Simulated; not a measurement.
# Sm2Ge4, LDA: a self-consistent calculation at fixed positions

Program: an electronic-structure code (development build), plane waves with its own PAW datasets. The cell is a known structure type with other elements put in, at an estimated volume. It was generated, and needn't be a real material.

## Input

Lengths are in Å, energies in eV and positions fractional. Keys for the starting density, mixing and convergence are left out.

```yaml
crystal:
  lattice:
    - [3.9486927, 6.83933481, 0.0]
    - [-1.97434635, 3.4196674, 0.0]
    - [0.0, 0.0, 4.29518406]
  atoms:
    - { symbol: Sm, position: [0.0, 0.0, 0.0], spin: 5, spin_axis: [1.0, 0.0, 0.0] }
    - { symbol: Sm, position: [0.5, 0.0, 0.0], spin: 5, spin_axis: [-0.5, 0.86602, 0.0] }
    - { symbol: Ge, position: [0.16665, 0.3334, 0.5] }
    - { symbol: Ge, position: [0.66665, 0.3334, 0.5] }
    - { symbol: Ge, position: [0.3333, 0.6667, 0.5] }
    - { symbol: Ge, position: [0.8333, 0.6667, 0.5] }
kpoints:
  mp_grid: { grid: [3, 5, 4], shift: [0.5, 0.5, 0.0] }
magnetization:
  noncollinear: true
  spin_orbit: false
scf:
  occupations: { method: fermi_dirac }
hamiltonian:
  pseudopotentials: { kind: paw }
  xc: lda
basis:
  ecutwfc: 420
```

## Result

- Free energy: -32962.6788 eV per cell, -5493.7798 eV per atom (its zero depends on the PAW datasets)
- Energy extrapolated to zero smearing: -32962.4453 eV per cell
- Valence electrons: 88
- k-points at the start of the run: 24
- Spin: spinor wavefunctions
- Total spin moment of the cell: about (0.0, 0.0, 0.0) μB

Electrons near each atom are the smooth valence density's integral over a sphere (radii in Å: Sm 1.40, Ge 1.40). The spheres may overlap, only waves up to 11 Å⁻¹ are summed, and the values aren't ionic charges. The spin moments are the program's own, under a smooth weight round each atom that overlaps its neighbours', so an atom can show some of a neighbour's spin and they needn't add up to the total.

| Atom | Electrons | Spin moment (x, y, z), μB |
|---|---|---|
| Sm 1 | 13.92 | 4.55, -2.63, 0.00 |
| Sm 2 | 13.92 | -4.55, 2.63, 0.00 |
| Ge 3 | 13.46 | 0.00, 0.00, 0.00 |
| Ge 4 | 13.46 | 0.00, 0.00, 0.00 |
| Ge 5 | 13.46 | 0.00, 0.00, 0.00 |
| Ge 6 | 13.46 | 0.00, 0.00, 0.00 |

Long-wave Fourier components of the smooth valence density, as its integral over the cell times exp(-iG·r), in electrons:

| h k l | d, Å | Re | Im |
|---|---|---|---|
| 0 0 1 | 4.295 | -22.6 | 0.00 |
| 2 0 0 | 3.420 | -1.23 | -0.01 |
| 0 1 0 | 3.420 | -1.23 | 0.01 |
| 2 1 0 | 3.420 | -1.24 | 0.00 |
| 2 0 1 | 2.675 | 33.6 | 0.01 |
| 2 0 -1 | 2.675 | 33.6 | 0.01 |
| 0 1 1 | 2.675 | 33.6 | -0.01 |
| 0 1 -1 | 2.675 | 33.6 | -0.01 |
| 2 1 1 | 2.675 | 33.6 | 0.00 |
| 2 1 -1 | 2.675 | 33.6 | 0.00 |
| 0 0 2 | 2.148 | 42.3 | 0.00 |
| 2 -1 0 | 1.974 | 39.0 | 0.02 |
| 4 1 0 | 1.974 | 39.0 | 0.01 |
| 2 2 0 | 1.974 | 38.9 | -0.01 |

This state isn't known to be the ground state. An open f shell has many self-consistent states, and a run often ends in a higher one.
